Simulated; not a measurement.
# Ba4H4Cl4, a composed functional: a self-consistent calculation at fixed positions

Program: an electronic-structure code (development build), plane waves with its own PAW datasets. The cell is strained, with displaced atoms. It was generated, and needn't be a real material.

## Input

Lengths are in Å, energies in eV and positions fractional. Keys for the starting density, mixing and convergence are left out.

```yaml
crystal:
  lattice:
    - [4.427312, -0.01547, -7.29875]
    - [-0.027324, 4.478677, -0.007256]
    - [4.461477, -0.039178, 7.319661]
  atoms:
    - { symbol: Ba, position: [0.38571, 0.528292, 0.617789] }
    - { symbol: Ba, position: [0.90535, 0.499029, 0.114741] }
    - { symbol: Ba, position: [0.348612, 0.95813, 0.145855] }
    - { symbol: Ba, position: [0.858907, 0.037874, 0.650873] }
    - { symbol: H, position: [0.975974, 0.002858, 4.4e-05] }
    - { symbol: H, position: [0.478843, 0.968548, 0.463939] }
    - { symbol: H, position: [0.252414, 0.482756, 0.246632] }
    - { symbol: H, position: [0.734053, 0.504054, 0.752828] }
    - { symbol: Cl, position: [0.192882, 0.547701, 0.829948] }
    - { symbol: Cl, position: [0.660928, 0.469636, 0.319121] }
    - { symbol: Cl, position: [0.067219, 0.006354, 0.412013] }
    - { symbol: Cl, position: [0.581942, 0.023448, 0.922441] }
kpoints:
  mp_grid: { grid: [3, 4, 3], shift: [0.0, 0.5, 0.0] }
magnetization:
  spin_polarized: false
scf:
  occupations: { method: gaussian, width: 0.0712 }
  lower_state_search: "off"
hamiltonian:
  pseudopotentials: { kind: paw }
  xc:
    exchange: { pbe: { weight: 1.0, kappa: 0.561, mu: 0.2528 } }
    correlation: pbe
basis:
  ecutwfc: 420
```

## Result

- Free energy: -28301.2697 eV per cell, -2358.4391 eV per atom (its zero depends on the PAW datasets)
- Energy extrapolated to zero smearing: -28301.2697 eV per cell
- Valence electrons: 72
- k-points at the start of the run: 18
- Spin: not polarised

Electrons near each atom are the smooth valence density's integral over a sphere (radii in Å: Ba 1.40, H 0.66, Cl 1.28). The spheres may overlap, only waves up to 11 Å⁻¹ are summed, and the values aren't ionic charges.

| Atom | Electrons |
|---|---|
| Ba 1 | 7.33 |
| Ba 2 | 7.34 |
| Ba 3 | 7.35 |
| Ba 4 | 7.30 |
| H 5 | 0.64 |
| H 6 | 0.63 |
| H 7 | 0.64 |
| H 8 | 0.63 |
| Cl 9 | 6.24 |
| Cl 10 | 6.20 |
| Cl 11 | 6.22 |
| Cl 12 | 6.21 |

Long-wave Fourier components of the smooth valence density, as its integral over the cell times exp(-iG·r), in electrons:

| h k l | d, Å | Re | Im |
|---|---|---|---|
| 0 0 1 | 7.610 | 1.00 | -0.59 |
| 1 0 0 | 7.579 | -0.06 | -1.11 |
| 1 0 -1 | 7.309 | -2.93 | 0.95 |
| 0 1 0 | 4.478 | -0.02 | 0.81 |
| 1 0 1 | 4.444 | -0.13 | -0.93 |
| 1 0 -2 | 4.281 | 0.89 | 1.27 |
| 2 0 -1 | 4.264 | 0.49 | 2.00 |
| 0 1 -1 | 3.880 | 0.47 | 1.34 |
| 1 -1 0 | 3.870 | -3.75 | 1.91 |
| 1 1 0 | 3.841 | 5.83 | -0.06 |
| 0 1 1 | 3.839 | -0.65 | 1.04 |
| 1 1 -1 | 3.824 | 1.46 | -3.46 |
| 1 -1 -1 | 3.813 | 0.79 | -4.07 |
| 0 0 2 | 3.805 | -2.63 | -3.18 |

This state isn't known to be the ground state.
